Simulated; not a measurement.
# Mo3, PBE: a self-consistent calculation at fixed positions

Program: an electronic-structure code (development build), plane waves with its own PAW datasets. The cell is a crystal's, with a point defect. It was generated, and needn't be a real material.

## Input

Lengths are in Å, energies in eV and positions fractional. Keys for the starting density, mixing and convergence are left out.

```yaml
crystal:
  lattice:
    - [-1.358989, 1.405839, 2.1295]
    - [4.036733, 1.390285, 2.113266]
    - [1.343435, 4.175614, -2.112168]
  atoms:
    - { symbol: Mo, position: [0.928833, 0.972159, 0.978982] }
    - { symbol: Mo, position: [0.621516, 0.476597, 0.978454] }
    - { symbol: Mo, position: [0.46266, 0.096575, 0.450334] }
kpoints:
  mp_grid: { grid: [6, 4, 4], shift: [0.0, 0.5, 0.0] }
magnetization:
  spin_polarized: false
scf:
  occupations: { method: fermi_dirac }
  lower_state_search: "off"
hamiltonian:
  pseudopotentials: { kind: paw }
  xc: pbe
basis:
  ecutwfc: 420
```

## Result

- Free energy: -14864.3668 eV per cell, -4954.7889 eV per atom (its zero depends on the PAW datasets)
- Energy extrapolated to zero smearing: -14864.3023 eV per cell
- Valence electrons: 42
- k-points at the start of the run: 48
- Spin: not polarised

Electrons near each atom are the smooth valence density's integral over a sphere (radii in Å: Mo 1.40). The spheres may overlap, only waves up to 11 Å⁻¹ are summed, and the values aren't ionic charges.

| Atom | Electrons |
|---|---|
| Mo 1 | 12.76 |
| Mo 2 | 12.70 |
| Mo 3 | 12.50 |

Long-wave Fourier components of the smooth valence density, as its integral over the cell times exp(-iG·r), in electrons:

| h k l | d, Å | Re | Im |
|---|---|---|---|
| 0 0 1 | 4.650 | 11.0 | -0.47 |
| 0 1 0 | 4.541 | 8.62 | -5.75 |
| 0 1 1 | 3.868 | -9.17 | 3.03 |
| 1 0 0 | 2.880 | -5.76 | 6.67 |
| 0 1 -1 | 2.855 | -4.29 | 5.85 |
| 1 1 0 | 2.529 | 4.38 | 2.39 |
| 1 0 -1 | 2.511 | 8.09 | 6.24 |
| 1 0 1 | 2.390 | 4.96 | 9.70 |
| 0 1 2 | 2.373 | 5.46 | 0.27 |
| 1 -1 0 | 2.345 | 5.03 | -7.13 |
| 1 1 1 | 2.338 | 14.6 | 0.84 |
| 0 2 1 | 2.329 | 6.38 | 9.36 |
| 0 0 2 | 2.325 | 15.3 | 6.20 |
| 1 -1 -1 | 2.283 | 12.8 | -1.17 |

This state isn't known to be the ground state.
